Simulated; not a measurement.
# S4Mo2, HSE06: a self-consistent calculation at fixed positions

Program: an electronic-structure code (development build), plane waves with its own PAW datasets. The cell is a known structure type with other elements put in, then strained and with its atoms displaced. It was generated, and needn't be a real material.

## Input

Lengths are in Å, energies in eV and positions fractional. Keys for the starting density, mixing and convergence are left out.

```yaml
crystal:
  lattice:
    - [1.593657, 2.628863, -0.026698]
    - [-1.54742, 2.602168, 0.001689]
    - [-0.111372, -0.056651, 12.11975]
  atoms:
    - { symbol: S, position: [0.366365, 0.354671, 0.627085] }
    - { symbol: S, position: [0.577349, 0.758363, 0.120206] }
    - { symbol: S, position: [0.298721, 0.306952, 0.865746] }
    - { symbol: S, position: [0.708897, 0.705113, 0.369435] }
    - { symbol: Mo, position: [0.356512, 0.371698, 0.243704], spin: 2.0 }
    - { symbol: Mo, position: [0.735112, 0.685179, 0.741293], spin: 2.0 }
kpoints:
  mp_grid: { grid: [4, 4, 1], shift: [0, 0, 0] }
magnetization:
  spin_polarized: true
scf:
  occupations: { method: gaussian, width: 0.0447 }
hamiltonian:
  pseudopotentials: { kind: paw }
  xc: hse06
basis:
  ecutwfc: 420
```

## Result

The hybrid ran on the mesh above. Its free energy and density were then corrected to a 7×7×2 mesh, by adding the change that a PBE run showed between the two meshes.

- Free energy: -13529.4364 eV per cell, -2254.9061 eV per atom (its zero depends on the PAW datasets)
- Valence electrons: 52
- k-points at the start of the run: 10
- Spin: collinear, with every site's spin moment under 0.01 μB

Electrons near each atom are the smooth valence density's integral over a sphere (radii in Å: S 1.32, Mo 1.40). The spheres may overlap, only waves up to 11 Å⁻¹ are summed, and the values aren't ionic charges.

| Atom | Electrons |
|---|---|
| S 1 | 5.84 |
| S 2 | 5.72 |
| S 3 | 5.70 |
| S 4 | 5.62 |
| Mo 5 | 13.32 |
| Mo 6 | 13.52 |

Long-wave Fourier components of the smooth valence density, as its integral over the cell times exp(-iG·r), in electrons:

| h k l | d, Å | Re | Im |
|---|---|---|---|
| 0 0 1 | 12.118 | -0.13 | 0.25 |
| 0 0 2 | 6.059 | -24.3 | -2.27 |
| 0 0 3 | 4.039 | 0.64 | -0.48 |
| 0 0 4 | 3.030 | 4.90 | 1.76 |
| 1 0 0 | 2.713 | -9.58 | 0.88 |
| 0 1 0 | 2.672 | -9.96 | 1.84 |
| 1 0 -1 | 2.659 | 6.65 | -5.18 |
| 1 0 1 | 2.636 | -7.69 | 2.24 |
| 0 1 1 | 2.615 | -4.62 | 0.33 |
| 1 1 0 | 2.615 | -11.4 | 3.82 |
| 0 1 -1 | 2.604 | 6.22 | -1.33 |
| 1 1 -1 | 2.561 | -5.38 | 3.63 |
| 1 1 1 | 2.551 | 5.22 | -4.88 |
| 1 0 -2 | 2.495 | 4.65 | -3.28 |

This state isn't known to be the ground state.
